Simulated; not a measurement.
# Si4Nb3GeIr4, LDA: a self-consistent calculation at fixed positions

Program: an electronic-structure code (development build), plane waves with its own PAW datasets. The cell is a crystal's, with a point defect. It was generated, and needn't be a real material.

## Input

Lengths are in Å, energies in eV and positions fractional. Keys for the starting density, mixing and convergence are left out.

```yaml
crystal:
  lattice:
    - [6.678189, -0.077805, 0.042224]
    - [-0.046042, 3.997712, -0.086913]
    - [0.047915, -0.166666, 7.404272]
  atoms:
    - { symbol: Si, position: [0.727408, 0.256149, 0.365806] }
    - { symbol: Si, position: [0.781111, 0.762106, 0.862942] }
    - { symbol: Si, position: [0.235104, 0.271703, 0.141262] }
    - { symbol: Si, position: [0.279231, 0.75854, 0.637886] }
    - { symbol: Nb, position: [0.979696, 0.233456, 0.681958] }
    - { symbol: Nb, position: [0.529355, 0.744065, 0.176342] }
    - { symbol: Ge, position: [0.487509, 0.247132, 0.836757] }
    - { symbol: Nb, position: [0.035747, 0.729483, 0.325659] }
    - { symbol: Ir, position: [0.339516, 0.249963, 0.426938] }
    - { symbol: Ir, position: [0.131914, 0.753842, 0.929309] }
    - { symbol: Ir, position: [0.852589, 0.261722, 0.081609] }
    - { symbol: Ir, position: [0.631615, 0.73309, 0.565609] }
kpoints:
  mp_grid: { grid: [3, 5, 3], shift: [0.5, 0.5, 0.0] }
magnetization:
  spin_polarized: false
scf:
  occupations: { method: fermi_dirac, width: 0.0349 }
  lower_state_search: "off"
hamiltonian:
  pseudopotentials: { kind: paw }
  xc: lda
basis:
  ecutwfc: 420
```

## Result

- Free energy: -66636.1913 eV per cell, -5553.0159 eV per atom (its zero depends on the PAW datasets)
- Energy extrapolated to zero smearing: -66636.1709 eV per cell
- Valence electrons: 137
- k-points at the start of the run: 23
- Spin: not polarised

Electrons near each atom are the smooth valence density's integral over a sphere (radii in Å: Si 1.40, Nb 1.40, Ge 1.40, Ir 1.40). The spheres may overlap, only waves up to 11 Å⁻¹ are summed, and the values aren't ionic charges.

| Atom | Electrons |
|---|---|
| Si 1 | 3.91 |
| Si 2 | 3.78 |
| Si 3 | 3.90 |
| Si 4 | 3.81 |
| Nb 5 | 11.17 |
| Nb 6 | 11.19 |
| Ge 7 | 12.75 |
| Nb 8 | 11.20 |
| Ir 9 | 16.19 |
| Ir 10 | 16.15 |
| Ir 11 | 16.16 |
| Ir 12 | 16.09 |

Long-wave Fourier components of the smooth valence density, as its integral over the cell times exp(-iG·r), in electrons:

| h k l | d, Å | Re | Im |
|---|---|---|---|
| 0 0 1 | 7.399 | 1.12 | -0.56 |
| 1 0 0 | 6.676 | -0.80 | -0.78 |
| 1 0 1 | 4.987 | 12.6 | 0.95 |
| 1 0 -1 | 4.927 | 13.0 | 3.87 |
| 0 1 0 | 3.994 | -2.40 | -2.37 |
| 0 0 2 | 3.699 | 7.56 | 3.24 |
| 0 1 -1 | 3.581 | -4.48 | -4.50 |
| 1 -1 0 | 3.462 | 0.45 | -3.24 |
| 0 1 1 | 3.452 | 5.83 | 0.52 |
| 1 1 0 | 3.394 | 0.39 | 0.71 |
| 2 0 0 | 3.338 | 16.1 | -3.57 |
| 1 0 2 | 3.252 | 24.8 | -2.38 |
| 1 0 -2 | 3.219 | -25.5 | 1.13 |
| 1 -1 1 | 3.191 | -21.6 | -2.46 |

This state isn't known to be the ground state.
